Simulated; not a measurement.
# Cu4Si4, a composed functional: a self-consistent calculation at fixed positions

Program: an electronic-structure code (development build), plane waves with its own PAW datasets. The cell is a known structure type with other elements put in, then strained and with its atoms displaced. It was generated, and needn't be a real material.

## Input

Lengths are in Å, energies in eV and positions fractional. Keys for the starting density, mixing and convergence are left out.

```yaml
crystal:
  lattice:
    - [4.738645, -0.024899, -0.014494]
    - [-0.024899, 4.629401, 0.006076]
    - [-0.014494, 0.006076, 4.535389]
  atoms:
    - { symbol: Cu, position: [0.116037, 0.092553, 0.124737] }
    - { symbol: Cu, position: [0.354802, 0.874812, 0.615814] }
    - { symbol: Cu, position: [0.611042, 0.320015, 0.898928] }
    - { symbol: Cu, position: [0.882845, 0.62967, 0.372232] }
    - { symbol: Si, position: [0.868553, 0.876252, 0.858147] }
    - { symbol: Si, position: [0.670981, 0.154143, 0.349896] }
    - { symbol: Si, position: [0.326787, 0.662956, 0.17152] }
    - { symbol: Si, position: [0.167591, 0.373709, 0.646327] }
kpoints:
  mp_grid: { grid: [2, 2, 3], shift: [0, 0, 0] }
magnetization:
  spin_polarized: false
scf:
  occupations: { method: fermi_dirac }
hamiltonian:
  pseudopotentials: { kind: paw }
  xc:
    exchange: pbe
    correlation: pbe
    exx: { coeff: 0.343, omega: 0.121 }
basis:
  ecutwfc: 420
```

## Result

The hybrid ran on the mesh above. Its free energy and density were then corrected to a 4×4×4 mesh, by adding the change that a PBE run showed between the two meshes.

- Free energy: -29037.1255 eV per cell, -3629.6407 eV per atom (its zero depends on the PAW datasets)
- Valence electrons: 92
- k-points at the start of the run: 8
- Spin: not polarised

Electrons near each atom are the smooth valence density's integral over a sphere (radii in Å: Cu 1.40, Si 1.40). The spheres may overlap, only waves up to 11 Å⁻¹ are summed, and the values aren't ionic charges.

| Atom | Electrons |
|---|---|
| Cu 1 | 19.34 |
| Cu 2 | 19.09 |
| Cu 3 | 19.01 |
| Cu 4 | 19.13 |
| Si 5 | 3.94 |
| Si 6 | 3.65 |
| Si 7 | 3.64 |
| Si 8 | 3.59 |

Long-wave Fourier components of the smooth valence density, as its integral over the cell times exp(-iG·r), in electrons:

| h k l | d, Å | Re | Im |
|---|---|---|---|
| 1 0 0 | 4.738 | 2.40 | -2.75 |
| 0 1 0 | 4.629 | 7.37 | -0.26 |
| 0 0 1 | 4.535 | 1.00 | -3.08 |
| 1 -1 0 | 3.329 | -4.63 | -31.5 |
| 1 1 0 | 3.294 | 5.18 | -19.2 |
| 1 0 -1 | 3.287 | -4.43 | 29.5 |
| 1 0 1 | 3.266 | 0.49 | -24.2 |
| 0 1 1 | 3.244 | 6.61 | -28.4 |
| 0 1 -1 | 3.235 | 0.21 | -32.1 |
| 1 -1 -1 | 2.692 | 20.2 | 17.6 |
| 1 -1 1 | 2.676 | 15.6 | -20.5 |
| 1 1 -1 | 2.668 | 24.5 | -9.82 |
| 1 1 1 | 2.662 | 18.3 | 19.3 |
| 2 0 0 | 2.369 | 1.25 | -0.14 |

This state isn't known to be the ground state.
